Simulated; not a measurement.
# O16Bi8K8, a composed functional: a self-consistent calculation at fixed positions

Program: an electronic-structure code (development build), plane waves with its own PAW datasets. The cell is a slab in vacuum. It was generated, and needn't be a real material.

## Input

Lengths are in Å, energies in eV and positions fractional. Keys for the starting density, mixing and convergence are left out.

```yaml
crystal:
  lattice:
    - [5.607894, 0.0, 0.0]
    - [2.462758, 5.506757, 0.0]
    - [0.0, 0.0, 31.640571]
  atoms:
    - { symbol: O, position: [0.850734, 0.828277, 0.043676] }
    - { symbol: O, position: [0.637599, 0.30697, 0.197792] }
    - { symbol: O, position: [0.4449, 0.740822, 0.35989] }
    - { symbol: O, position: [0.212239, 0.213465, 0.518856] }
    - { symbol: O, position: [0.297432, 0.161497, 0.130399] }
    - { symbol: O, position: [0.07218, 0.635142, 0.288362] }
    - { symbol: O, position: [0.831868, 0.080884, 0.445733] }
    - { symbol: O, position: [0.654824, 0.498631, 0.609594] }
    - { symbol: O, position: [0.03092, 0.390431, 0.033211] }
    - { symbol: O, position: [0.805945, 0.826876, 0.1884] }
    - { symbol: O, position: [0.612092, 0.255758, 0.348744] }
    - { symbol: O, position: [0.399718, 0.748442, 0.504928] }
    - { symbol: O, position: [0.409477, 0.497322, 0.102842] }
    - { symbol: O, position: [0.188996, 0.980502, 0.256976] }
    - { symbol: O, position: [0.976364, 0.426449, 0.415017] }
    - { symbol: O, position: [0.736783, 0.887641, 0.578066] }
    - { symbol: Bi, position: [0.67954, 0.11964, 0.142976] }
    - { symbol: Bi, position: [0.461897, 0.585881, 0.296765] }
    - { symbol: Bi, position: [0.213498, 0.050034, 0.457154] }
    - { symbol: Bi, position: [0.043381, 0.508201, 0.616161] }
    - { symbol: Bi, position: [0.014823, 0.515229, 0.092212] }
    - { symbol: Bi, position: [0.780391, 0.964168, 0.249112] }
    - { symbol: Bi, position: [0.587151, 0.422998, 0.410425] }
    - { symbol: Bi, position: [0.385957, 0.89157, 0.569412] }
    - { symbol: K, position: [0.282522, 0.929297, 0.055526] }
    - { symbol: K, position: [0.112729, 0.384555, 0.218471] }
    - { symbol: K, position: [0.880494, 0.826434, 0.368388] }
    - { symbol: K, position: [0.666144, 0.281564, 0.531206] }
    - { symbol: K, position: [0.579138, 0.325918, 0.016128] }
    - { symbol: K, position: [0.372098, 0.791379, 0.180215] }
    - { symbol: K, position: [0.145424, 0.22502, 0.333904] }
    - { symbol: K, position: [0.9616, 0.662204, 0.494274] }
kpoints:
  mp_grid: { grid: [4, 3, 1], shift: [0.5, 0.0, 0.0] }
magnetization:
  spin_polarized: false
scf:
  occupations: { method: fermi_dirac, width: 0.1317 }
  lower_state_search: "off"
hamiltonian:
  pseudopotentials: { kind: paw }
  xc: { exchange: r2scan, correlation: pbe }
basis:
  ecutwfc: 500
```

## Result

- Free energy: -120707.4879 eV per cell, -3772.1090 eV per atom (its zero depends on the PAW datasets)
- Energy extrapolated to zero smearing: -120707.2593 eV per cell
- Valence electrons: 288
- k-points at the start of the run: 6
- Spin: not polarised

Electrons near each atom are the smooth valence density's integral over a sphere (radii in Å: O 0.95, Bi 1.40, K 1.40). The spheres may overlap, only waves up to 11 Å⁻¹ are summed, and the values aren't ionic charges.

| Atom | Electrons |
|---|---|
| O 1 | 5.46 |
| O 2 | 5.68 |
| O 3 | 5.62 |
| O 4 | 5.63 |
| O 5 | 5.66 |
| O 6 | 5.68 |
| O 7 | 5.69 |
| O 8 | 5.52 |
| O 9 | 5.62 |
| O 10 | 5.74 |
| O 11 | 5.63 |
| O 12 | 5.65 |
| O 13 | 5.59 |
| O 14 | 5.57 |
| O 15 | 5.61 |
| O 16 | 5.67 |
| Bi 17 | 12.92 |
| Bi 18 | 12.70 |
| Bi 19 | 12.76 |
| Bi 20 | 12.57 |
| Bi 21 | 12.85 |
| Bi 22 | 12.69 |
| Bi 23 | 12.72 |
| Bi 24 | 12.82 |
| K 25 | 7.87 |
| K 26 | 7.90 |
| K 27 | 7.91 |
| K 28 | 7.88 |
| K 29 | 7.82 |
| K 30 | 7.91 |
| K 31 | 7.87 |
| K 32 | 7.88 |

Long-wave Fourier components of the smooth valence density, as its integral over the cell times exp(-iG·r), in electrons:

| h k l | d, Å | Re | Im |
|---|---|---|---|
| 0 0 1 | 31.641 | -56.4 | -119 |
| 0 0 2 | 15.820 | 31.3 | -42.5 |
| 0 0 3 | 10.547 | -13.7 | -1.43 |
| 0 0 4 | 7.910 | -7.62 | -32.7 |
| 0 0 5 | 6.328 | 13.3 | -11.3 |
| 0 1 0 | 5.507 | -7.43 | -2.46 |
| 0 1 1 | 5.425 | -6.59 | -14.6 |
| 0 1 -1 | 5.425 | 2.90 | -1.38 |
| 0 0 6 | 5.273 | -15.4 | -2.83 |
| 0 1 2 | 5.201 | 1.62 | -9.73 |
| 0 1 -2 | 5.201 | -6.47 | -10.3 |
| 1 0 0 | 5.119 | -1.64 | 1.69 |
| 1 0 1 | 5.053 | 7.44 | 6.67 |
| 1 0 -1 | 5.053 | 1.01 | -2.03 |

This state isn't known to be the ground state.
